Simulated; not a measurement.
# Na3BO3, Hartree-Fock: a self-consistent calculation at fixed positions

Program: an electronic-structure code (development build), plane waves with its own PAW datasets. The cell is a known structure type with other elements put in, at an estimated volume. It was generated, and needn't be a real material.

## Input

Lengths are in Å, energies in eV and positions fractional. Keys for the starting density, mixing and convergence are left out.

```yaml
crystal:
  lattice:
    - [5.110748, 2.950692, 1.166781]
    - [-5.110748, 2.950692, 1.166781]
    - [0.0, -5.901384, 1.166781]
  atoms:
    - { symbol: Na, position: [0.5005, 0.4995, 0.0] }
    - { symbol: Na, position: [0.0, 0.5005, 0.4995] }
    - { symbol: Na, position: [0.4995, 0.0, 0.5005] }
    - { symbol: B, position: [0.0, 0.0, 0.0] }
    - { symbol: O, position: [0.862, 0.138, 0.0] }
    - { symbol: O, position: [0.0, 0.862, 0.138] }
    - { symbol: O, position: [0.138, 0.0, 0.862] }
kpoints:
  mp_grid: { grid: [3, 3, 3], shift: [0, 0, 0] }
magnetization:
  spin_polarized: false
scf:
  occupations: { method: gaussian, width: 0.2722 }
hamiltonian:
  pseudopotentials: { kind: paw }
  xc: hf
basis:
  ecutwfc: 420
```

## Result

The hybrid ran on the mesh above. Its free energy and density were then corrected to a 6×6×6 mesh, by adding the change that a PBE run showed between the two meshes.

- Free energy: -6266.9757 eV per cell, -895.2822 eV per atom (its zero depends on the PAW datasets)
- Valence electrons: 48
- k-points at the start of the run: 6
- Spin: not polarised

Electrons near each atom are the smooth valence density's integral over a sphere (radii in Å: Na 1.40, B 1.15, O 0.95). The spheres may overlap, only waves up to 11 Å⁻¹ are summed, and the values aren't ionic charges.

| Atom | Electrons |
|---|---|
| Na 1 | 8.36 |
| Na 2 | 8.36 |
| Na 3 | 8.36 |
| B 4 | 4.88 |
| O 5 | 5.92 |
| O 6 | 5.92 |
| O 7 | 5.92 |

Long-wave Fourier components of the smooth valence density, as the integral over the cell of the density times exp(-iG·r), in electrons:

| h k l | d, Å | Re | Im |
|---|---|---|---|
| 1 -1 0 | 5.111 | 0.78 | -3.40 |
| 0 1 -1 | 5.111 | 0.78 | -3.40 |
| 1 0 -1 | 5.111 | 0.78 | 3.40 |
| 0 1 0 | 3.255 | 5.68 | 0.00 |
| 1 0 0 | 3.255 | 5.68 | 0.00 |
| 0 0 1 | 3.255 | 5.68 | 0.00 |
| 1 -2 1 | 2.951 | -9.30 | 0.00 |
| 2 -1 -1 | 2.951 | -9.30 | 0.00 |
| 1 1 -2 | 2.951 | -9.30 | 0.00 |
| 1 1 -1 | 2.745 | 23.1 | 0.00 |
| 1 -1 1 | 2.745 | 23.1 | 0.00 |
| 1 -1 -1 | 2.745 | 23.1 | 0.00 |
| 2 -2 0 | 2.555 | 14.2 | -9.44 |
| 0 2 -2 | 2.555 | 14.2 | -9.44 |

This state isn't known to be the ground state.
